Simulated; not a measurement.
# Cd2O2, PBE: a self-consistent calculation at fixed positions

Program: an electronic-structure code (development build), plane waves with its own PAW datasets. The cell is a known structure type with other elements put in, then strained and with its atoms displaced. It was generated, and needn't be a real material.

## Input

Lengths are in Å, energies in eV and positions fractional. Keys for the starting density, mixing and convergence are left out.

```yaml
crystal:
  lattice:
    - [1.950883, 3.259975, 0.064347]
    - [-1.813075, 3.180411, 0.033059]
    - [0.049971, 0.089816, 5.980631]
  atoms:
    - { symbol: Cd, position: [0.35675, 0.332732, 0.981934] }
    - { symbol: Cd, position: [0.622989, 0.667678, 0.524342] }
    - { symbol: O, position: [0.376183, 0.355707, 0.38592] }
    - { symbol: O, position: [0.674843, 0.749, 0.867745] }
kpoints:
  mp_grid: { grid: [5, 6, 3], shift: [0.0, 0.0, 0.0] }
magnetization:
  spin_polarized: false
scf:
  occupations: { method: fermi_dirac, width: 0.0778 }
  lower_state_search: "off"
hamiltonian:
  pseudopotentials: { kind: paw }
  xc: pbe
basis:
  ecutwfc: 420
```

## Result

- Free energy: -17642.0389 eV per cell, -4410.5097 eV per atom (its zero depends on the PAW datasets)
- Energy extrapolated to zero smearing: -17642.0359 eV per cell
- Valence electrons: 52
- k-points at the start of the run: 46
- Spin: not polarised

Electrons near each atom are the smooth valence density's integral over a sphere (radii in Å: Cd 1.40, O 0.95). The spheres may overlap, only waves up to 11 Å⁻¹ are summed, and the values aren't ionic charges.

| Atom | Electrons |
|---|---|
| Cd 1 | 18.73 |
| Cd 2 | 18.85 |
| O 3 | 5.54 |
| O 4 | 5.62 |

Long-wave Fourier components of the smooth valence density, as its integral over the cell times exp(-iG·r), in electrons:

| h k l | d, Å | Re | Im |
|---|---|---|---|
| 0 0 1 | 5.978 | -0.41 | 5.13 |
| 1 0 0 | 3.308 | -24.7 | -0.30 |
| 1 1 0 | 3.217 | -13.5 | 1.99 |
| 0 1 0 | 3.189 | -16.8 | 1.03 |
| 0 0 2 | 2.989 | 26.1 | 7.95 |
| 1 0 1 | 2.931 | -3.00 | -16.2 |
| 1 1 1 | 2.869 | 1.12 | 16.3 |
| 1 0 -1 | 2.860 | 7.25 | -12.4 |
| 0 1 1 | 2.815 | -3.96 | -16.7 |
| 0 1 -1 | 2.812 | 7.75 | -16.7 |
| 1 1 -1 | 2.799 | -8.52 | 23.1 |
| 1 0 2 | 2.251 | -10.5 | -4.82 |
| 1 1 2 | 2.223 | -13.2 | -3.08 |
| 1 0 -2 | 2.187 | -16.8 | 1.43 |

This state isn't known to be the ground state.
